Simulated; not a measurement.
# BaTiO3, HSE06: a self-consistent calculation at fixed positions

Program: an electronic-structure code (development build), plane waves with its own PAW datasets. The cell is strained, with displaced atoms. It was generated, and needn't be a real material.

## Input

Lengths are in Å, energies in eV and positions fractional. Keys for the starting density, mixing and convergence are left out.

```yaml
crystal:
  lattice:
    - [4.079017, -0.023957, 0.009936]
    - [-0.013638, 4.063245, 0.017057]
    - [0.020194, 0.02723, 4.018558]
  atoms:
    - { symbol: Ba, position: [0.010357, 0.024878, 0.00764] }
    - { symbol: Ti, position: [0.488249, 0.454874, 0.486274], spin: 1.0 }
    - { symbol: O, position: [0.510727, 0.479123, 0.990001] }
    - { symbol: O, position: [0.030923, 0.513857, 0.529806] }
    - { symbol: O, position: [0.528984, 0.01006, 0.553165] }
kpoints:
  mp_grid: { grid: [3, 3, 3], shift: [0, 0, 0] }
magnetization:
  spin_polarized: true
scf:
  occupations: { method: fermi_dirac }
hamiltonian:
  pseudopotentials: { kind: paw }
  xc: hse06
basis:
  ecutwfc: 420
```

## Result

The hybrid ran on the mesh above. Its free energy and density were then corrected to a 5×5×5 mesh, by adding the change that a PBE run showed between the two meshes.

- Free energy: -10163.0187 eV per cell, -2032.6037 eV per atom (its zero depends on the PAW datasets)
- Valence electrons: 40
- k-points at the start of the run: 14
- Spin: collinear, with every site's spin moment under 0.01 μB

Electrons near each atom are the smooth valence density's integral over a sphere (radii in Å: Ba 1.40, Ti 1.40, O 0.95). The spheres may overlap, only waves up to 11 Å⁻¹ are summed, and the values aren't ionic charges.

| Atom | Electrons |
|---|---|
| Ba 1 | 7.42 |
| Ti 2 | 11.68 |
| O 3 | 5.73 |
| O 4 | 5.72 |
| O 5 | 5.74 |

Long-wave Fourier components of the smooth valence density, as its integral over the cell times exp(-iG·r), in electrons:

| h k l | d, Å | Re | Im |
|---|---|---|---|
| 1 0 0 | 4.079 | -8.50 | -0.73 |
| 0 1 0 | 4.063 | -8.19 | -3.84 |
| 0 0 1 | 4.018 | -8.08 | 2.03 |
| 1 -1 0 | 2.892 | 5.43 | -1.02 |
| 1 0 1 | 2.873 | 5.21 | 0.26 |
| 0 1 1 | 2.873 | 5.30 | 1.54 |
| 1 1 0 | 2.865 | 5.36 | 4.36 |
| 1 0 -1 | 2.852 | 5.48 | 1.16 |
| 0 1 -1 | 2.841 | 5.46 | 0.00 |
| 1 -1 -1 | 2.350 | 7.35 | 2.06 |
| 1 1 1 | 2.347 | 6.76 | -6.26 |
| 1 -1 1 | 2.345 | 6.80 | -2.42 |
| 1 1 -1 | 2.319 | 7.30 | -1.88 |
| 2 0 0 | 2.039 | 14.7 | -2.17 |

This state isn't known to be the ground state. A hybrid can settle in a wrong state on a partly filled d or f shell, so these values are doubtful.
